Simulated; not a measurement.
# H6Sr2Ru, PBE: a self-consistent calculation at fixed positions

Program: an electronic-structure code (development build), plane waves with its own PAW datasets. The cell is a crystal's, with a point defect. It was generated, and needn't be a real material.

## Input

Lengths are in Å, energies in eV and positions fractional. Keys for the starting density, mixing and convergence are left out.

```yaml
crystal:
  lattice:
    - [0.029272, 3.824347, 3.876596]
    - [3.71927, 0.069629, 3.83624]
    - [3.791728, 3.856448, -0.002829]
  atoms:
    - { symbol: H, position: [0.008498, 0.968585, 0.028254] }
    - { symbol: Sr, position: [0.255064, 0.232184, 0.24905] }
    - { symbol: Sr, position: [0.802982, 0.761838, 0.698567] }
    - { symbol: H, position: [0.818134, 0.167233, 0.237416] }
    - { symbol: H, position: [0.172808, 0.816191, 0.211384] }
    - { symbol: H, position: [0.193031, 0.797027, 0.804703] }
    - { symbol: H, position: [0.774503, 0.238297, 0.806134] }
    - { symbol: Ru, position: [0.177336, 0.242684, 0.800623] }
    - { symbol: H, position: [0.785861, 0.770232, 0.232686] }
kpoints:
  mp_grid: { grid: [4, 4, 4], shift: [0.0, 0.5, 0.5] }
magnetization:
  spin_polarized: false
scf:
  occupations: { method: cold, width: 0.0193 }
  lower_state_search: "off"
hamiltonian:
  pseudopotentials: { kind: paw }
  xc: pbe
total_charge: -2
basis:
  ecutwfc: 420
```

## Result

- Free energy: -13041.3225 eV per cell, -1449.0358 eV per atom (its zero depends on the PAW datasets)
- Energy extrapolated to zero smearing: -13041.3224 eV per cell
- Valence electrons: 44
- k-points at the start of the run: 32
- Spin: not polarised

Electrons near each atom are the smooth valence density's integral over a sphere (radii in Å: H 0.66, Sr 1.40, Ru 1.40). The spheres may overlap, only waves up to 11 Å⁻¹ are summed, and the values aren't ionic charges.

| Atom | Electrons |
|---|---|
| H 1 | 0.63 |
| Sr 2 | 8.37 |
| Sr 3 | 8.52 |
| H 4 | 0.63 |
| H 5 | 0.64 |
| H 6 | 0.61 |
| H 7 | 0.62 |
| Ru 8 | 15.60 |
| H 9 | 0.65 |

Long-wave Fourier components of the smooth valence density, as its integral over the cell times exp(-iG·r), in electrons:

| h k l | d, Å | Re | Im |
|---|---|---|---|
| 0 0 1 | 4.431 | 3.51 | 10.7 |
| 1 1 1 | 4.426 | 3.14 | -11.7 |
| 1 0 0 | 4.379 | 9.64 | -10.8 |
| 0 1 0 | 4.318 | 3.66 | -11.5 |
| 1 1 0 | 3.857 | -18.7 | -3.17 |
| 1 0 1 | 3.804 | 1.69 | 1.13 |
| 0 1 1 | 3.740 | 1.65 | -5.61 |
| 2 1 1 | 2.722 | 0.99 | -6.79 |
| 1 1 2 | 2.704 | 15.5 | 0.33 |
| 1 0 -1 | 2.701 | 1.13 | -8.38 |
| 0 1 -1 | 2.695 | -0.48 | -3.54 |
| 1 2 1 | 2.670 | -0.47 | -1.92 |
| 1 -1 0 | 2.632 | 14.5 | 1.45 |
| 2 1 0 | 2.325 | -7.51 | 4.66 |

This state isn't known to be the ground state.
